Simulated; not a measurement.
# FS3Nb2Sn2, PBEsol: a self-consistent calculation at fixed positions

Program: an electronic-structure code (development build), plane waves with its own PAW datasets. The cell is a crystal's, with a point defect. It was generated, and needn't be a real material.

## Input

Lengths are in Å, energies in eV and positions fractional. Keys for the starting density, mixing and convergence are left out.

```yaml
crystal:
  lattice:
    - [3.213026, 0.021209, 0.028204]
    - [-1.588145, 2.895797, -0.021455]
    - [0.147382, -0.044367, 16.912089]
  atoms:
    - { symbol: F, position: [0.01817, 0.013661, 0.157365] }
    - { symbol: S, position: [0.046695, 0.033809, 0.663499] }
    - { symbol: S, position: [0.008129, 0.989465, 0.330626] }
    - { symbol: S, position: [0.991163, 0.978825, 0.843865] }
    - { symbol: Nb, position: [0.350549, 0.627423, 0.245993], spin: 1, spin_axis: [-0.87878, 0.16562, -0.44756] }
    - { symbol: Nb, position: [0.653485, 0.385824, 0.746545], spin: 1, spin_axis: [-0.65565, -0.70348, -0.2743] }
    - { symbol: Sn, position: [0.97657, 0.984779, 0.997626] }
    - { symbol: Sn, position: [0.00878, 0.011362, 0.50385] }
kpoints:
  mp_grid: { grid: [6, 6, 1], shift: [0.5, 0.0, 0.0] }
magnetization:
  noncollinear: true
  spin_orbit: false
scf:
  occupations: { method: fermi_dirac }
hamiltonian:
  pseudopotentials: { kind: paw }
  xc: pbesol
basis:
  ecutwfc: 420
```

## Result

- Free energy: -24350.4707 eV per cell, -3043.8088 eV per atom (its zero depends on the PAW datasets)
- Energy extrapolated to zero smearing: -24350.4175 eV per cell
- Valence electrons: 79
- k-points at the start of the run: 18
- Spin: spinor wavefunctions, with every site's spin moment under 0.01 μB

Electrons near each atom are the smooth valence density's integral over a sphere (radii in Å: F 0.96, S 1.32, Nb 1.40, Sn 1.40). The spheres may overlap, only waves up to 11 Å⁻¹ are summed, and the values aren't ionic charges.

| Atom | Electrons |
|---|---|
| F 1 | 6.64 |
| S 2 | 5.71 |
| S 3 | 5.61 |
| S 4 | 5.49 |
| Nb 5 | 11.43 |
| Nb 6 | 11.75 |
| Sn 7 | 12.14 |
| Sn 8 | 12.13 |

Long-wave Fourier components of the smooth valence density, as its integral over the cell times exp(-iG·r), in electrons:

| h k l | d, Å | Re | Im |
|---|---|---|---|
| 0 0 1 | 16.910 | 1.25 | -0.49 |
| 0 0 2 | 8.455 | -8.01 | -2.72 |
| 0 0 3 | 5.637 | -1.57 | 1.62 |
| 0 0 4 | 4.228 | 27.7 | 2.52 |
| 0 0 5 | 3.382 | -1.23 | 3.81 |
| 0 1 0 | 2.906 | 18.8 | 0.03 |
| 0 1 -1 | 2.867 | -6.90 | 4.18 |
| 0 1 1 | 2.862 | 10.6 | -1.02 |
| 1 0 0 | 2.827 | 20.0 | -0.42 |
| 0 0 6 | 2.818 | 14.5 | -0.62 |
| 1 -1 0 | 2.796 | 25.4 | -0.39 |
| 1 0 1 | 2.794 | -8.44 | -0.69 |
| 1 0 -1 | 2.783 | 12.0 | 3.63 |
| 1 -1 1 | 2.767 | 13.9 | -1.29 |

This state isn't known to be the ground state.
